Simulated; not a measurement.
# SrSi6, r2SCAN: a self-consistent calculation at fixed positions

Program: an electronic-structure code (development build), plane waves with its own PAW datasets. The cell is a known structure type with other elements put in, at an estimated volume. It was generated, and needn't be a real material.

## Input

Lengths are in Å, energies in eV and positions fractional. Keys for the starting density, mixing and convergence are left out.

```yaml
crystal:
  lattice:
    - [5.138387, 0.0, 0.0]
    - [0.0, 5.138387, 0.0]
    - [0.0, 0.0, 5.138387]
  atoms:
    - { symbol: Sr, position: [0.0, 0.0, 0.0] }
    - { symbol: Si, position: [0.5, 0.5, 0.207] }
    - { symbol: Si, position: [0.5, 0.5, 0.793] }
    - { symbol: Si, position: [0.207, 0.5, 0.5] }
    - { symbol: Si, position: [0.793, 0.5, 0.5] }
    - { symbol: Si, position: [0.5, 0.207, 0.5] }
    - { symbol: Si, position: [0.5, 0.793, 0.5] }
kpoints:
  mp_grid: { grid: [4, 4, 4], shift: [0.5, 0.5, 0.5] }
magnetization:
  spin_polarized: false
scf:
  occupations: { method: fermi_dirac }
  lower_state_search: "off"
hamiltonian:
  pseudopotentials: { kind: paw }
  xc: r2scan
basis:
  ecutwfc: 500
```

## Result

- Free energy: -7379.8759 eV per cell, -1054.2680 eV per atom (its zero depends on the PAW datasets)
- Energy extrapolated to zero smearing: -7379.8181 eV per cell
- Valence electrons: 34
- k-points at the start of the run: 4
- Spin: not polarised

Electrons near each atom are the smooth valence density's integral over a sphere (radii in Å: Sr 1.40, Si 1.40). The spheres may overlap, only waves up to 11 Å⁻¹ are summed, and the values aren't ionic charges.

| Atom | Electrons |
|---|---|
| Sr 1 | 7.92 |
| Si 2 | 4.59 |
| Si 3 | 4.59 |
| Si 4 | 4.59 |
| Si 5 | 4.59 |
| Si 6 | 4.59 |
| Si 7 | 4.59 |

Long-wave Fourier components of the smooth valence density, as its integral over the cell times exp(-iG·r), in electrons:

| h k l | d, Å | Re | Im |
|---|---|---|---|
| 0 0 1 | 5.138 | -2.04 | 0.00 |
| 0 1 0 | 5.138 | -2.04 | 0.00 |
| 1 0 0 | 5.138 | -2.04 | 0.00 |
| 0 1 1 | 3.633 | 7.17 | 0.00 |
| 0 1 -1 | 3.633 | 7.17 | 0.00 |
| 1 0 1 | 3.633 | 7.17 | 0.00 |
| 1 0 -1 | 3.633 | 7.17 | 0.00 |
| 1 1 0 | 3.633 | 7.17 | 0.00 |
| 1 -1 0 | 3.633 | 7.17 | 0.00 |
| 1 1 1 | 2.967 | 6.02 | 0.00 |
| 1 1 -1 | 2.967 | 6.02 | 0.00 |
| 1 -1 1 | 2.967 | 6.02 | 0.00 |
| 1 -1 -1 | 2.967 | 6.02 | 0.00 |
| 0 0 2 | 2.569 | 5.43 | 0.00 |

This state isn't known to be the ground state.
